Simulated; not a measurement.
# Na2N4P2, a composed functional: a self-consistent calculation at fixed positions

Program: an electronic-structure code (development build), plane waves with its own PAW datasets. The cell is disordered. It was generated, and needn't be a real material.

## Input

Lengths are in Å, energies in eV and positions fractional. Keys for the starting density, mixing and convergence are left out.

```yaml
crystal:
  lattice:
    - [4.898622, -0.240396, -0.546466]
    - [0.372003, 4.715579, -0.187398]
    - [0.441807, 0.284457, 4.120068]
  atoms:
    - { symbol: Na, position: [0.977813, 0.437781, 0.022437] }
    - { symbol: Na, position: [0.640603, 0.93544, 0.744414] }
    - { symbol: "N", position: [0.882781, 0.975209, 0.244372] }
    - { symbol: "N", position: [0.329948, 0.046267, 0.170074] }
    - { symbol: "N", position: [0.44092, 0.392885, 0.847839] }
    - { symbol: "N", position: [0.14378, 0.240222, 0.532088] }
    - { symbol: P, position: [0.144114, 0.809895, 0.583172] }
    - { symbol: P, position: [0.50384, 0.610085, 0.250761] }
kpoints:
  mp_grid: { grid: [4, 4, 4], shift: [0.5, 0.0, 0.5] }
magnetization:
  spin_polarized: false
scf:
  occupations: { method: fermi_dirac }
  lower_state_search: "off"
hamiltonian:
  pseudopotentials: { kind: paw }
  xc: { exchange: r2scan, correlation: pbesol }
basis:
  ecutwfc: 500
```

## Result

- Free energy: -6035.3136 eV per cell, -754.4142 eV per atom (its zero depends on the PAW datasets)
- Energy extrapolated to zero smearing: -6035.2612 eV per cell
- Valence electrons: 48
- k-points at the start of the run: 32
- Spin: not polarised

Electrons near each atom are the smooth valence density's integral over a sphere (radii in Å: Na 1.40, N 1.02, P 1.39). The spheres may overlap, only waves up to 11 Å⁻¹ are summed, and the values aren't ionic charges.

| Atom | Electrons |
|---|---|
| Na 1 | 8.56 |
| Na 2 | 8.60 |
| N 3 | 4.53 |
| N 4 | 4.42 |
| N 5 | 4.53 |
| N 6 | 4.45 |
| P 7 | 4.58 |
| P 8 | 4.39 |

Long-wave Fourier components of the smooth valence density, as the integral over the cell of the density times exp(-iG·r), in electrons:

| h k l | d, Å | Re | Im |
|---|---|---|---|
| 1 0 0 | 4.932 | 1.30 | -1.10 |
| 0 1 0 | 4.728 | 3.82 | -2.36 |
| 0 0 1 | 4.150 | 5.24 | 1.55 |
| 1 1 0 | 3.473 | -9.64 | 0.09 |
| 1 -1 0 | 3.356 | 0.54 | 7.39 |
| 1 0 -1 | 3.189 | 4.21 | 8.67 |
| 0 1 1 | 3.179 | -7.59 | -2.14 |
| 1 0 1 | 3.162 | -1.64 | -3.70 |
| 0 1 -1 | 3.062 | -6.24 | -2.85 |
| 1 1 1 | 2.692 | -9.77 | -5.42 |
| 1 -1 -1 | 2.652 | -1.39 | -0.02 |
| 1 1 -1 | 2.636 | 1.39 | 3.22 |
| 1 -1 1 | 2.569 | -11.2 | -2.45 |
| 2 0 0 | 2.466 | 5.59 | -1.15 |

This state isn't known to be the ground state.
